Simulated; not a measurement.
# Dy4, PBE: a self-consistent calculation at fixed positions

Program: an electronic-structure code (development build), plane waves with its own PAW datasets. The cell is disordered. It was generated, and needn't be a real material.

## Input

Lengths are in Å, energies in eV and positions fractional. Keys for the starting density, mixing and convergence are left out.

```yaml
crystal:
  lattice:
    - [4.770162, 0.285983, 0.239988]
    - [-1.088314, 4.889967, -0.283757]
    - [0.252524, -1.011189, 5.689375]
  atoms:
    - { symbol: Dy, position: [0.740058, 0.746941, 0.708286] }
    - { symbol: Dy, position: [0.267645, 0.608564, 0.1703] }
    - { symbol: Dy, position: [0.834941, 0.068175, 0.26203] }
    - { symbol: Dy, position: [0.31284, 0.171178, 0.65657] }
kpoints:
  mp_grid: { grid: [4, 4, 3], shift: [0.5, 0.5, 0.0] }
magnetization:
  spin_polarized: false
scf:
  occupations: { method: fermi_dirac, width: 0.039 }
  lower_state_search: "off"
hamiltonian:
  pseudopotentials: { kind: paw }
  xc: pbe
basis:
  ecutwfc: 420
```

## Result

- Free energy: -42404.6869 eV per cell, -10601.1717 eV per atom (its zero depends on the PAW datasets)
- Energy extrapolated to zero smearing: -42404.3206 eV per cell
- Valence electrons: 80
- k-points at the start of the run: 24
- Spin: not polarised

Electrons near each atom are the smooth valence density's integral over a sphere (radii in Å: Dy 1.40). The spheres may overlap, only waves up to 11 Å⁻¹ are summed, and the values aren't ionic charges.

| Atom | Electrons |
|---|---|
| Dy 1 | 17.96 |
| Dy 2 | 17.92 |
| Dy 3 | 18.00 |
| Dy 4 | 17.98 |

Long-wave Fourier components of the smooth valence density, as its integral over the cell times exp(-iG·r), in electrons:

| h k l | d, Å | Re | Im |
|---|---|---|---|
| 0 0 1 | 5.615 | -7.02 | -1.30 |
| 0 1 0 | 4.824 | 9.63 | 5.46 |
| 1 0 0 | 4.717 | -0.80 | -0.93 |
| 0 1 -1 | 4.152 | -9.29 | 6.27 |
| 1 0 1 | 3.697 | -1.06 | -15.5 |
| 1 -1 0 | 3.650 | 17.0 | 15.7 |
| 1 0 -1 | 3.532 | 4.84 | 7.00 |
| 1 -1 1 | 3.398 | 20.0 | 35.7 |
| 0 1 1 | 3.308 | -10.7 | 9.53 |
| 1 1 0 | 3.151 | -5.95 | 14.2 |
| 1 1 -1 | 2.896 | -3.17 | 44.3 |
| 0 0 2 | 2.808 | -33.5 | -25.5 |
| 1 -1 -1 | 2.806 | -38.6 | -13.4 |
| 0 1 -2 | 2.707 | -10.8 | -9.57 |

This state isn't known to be the ground state.
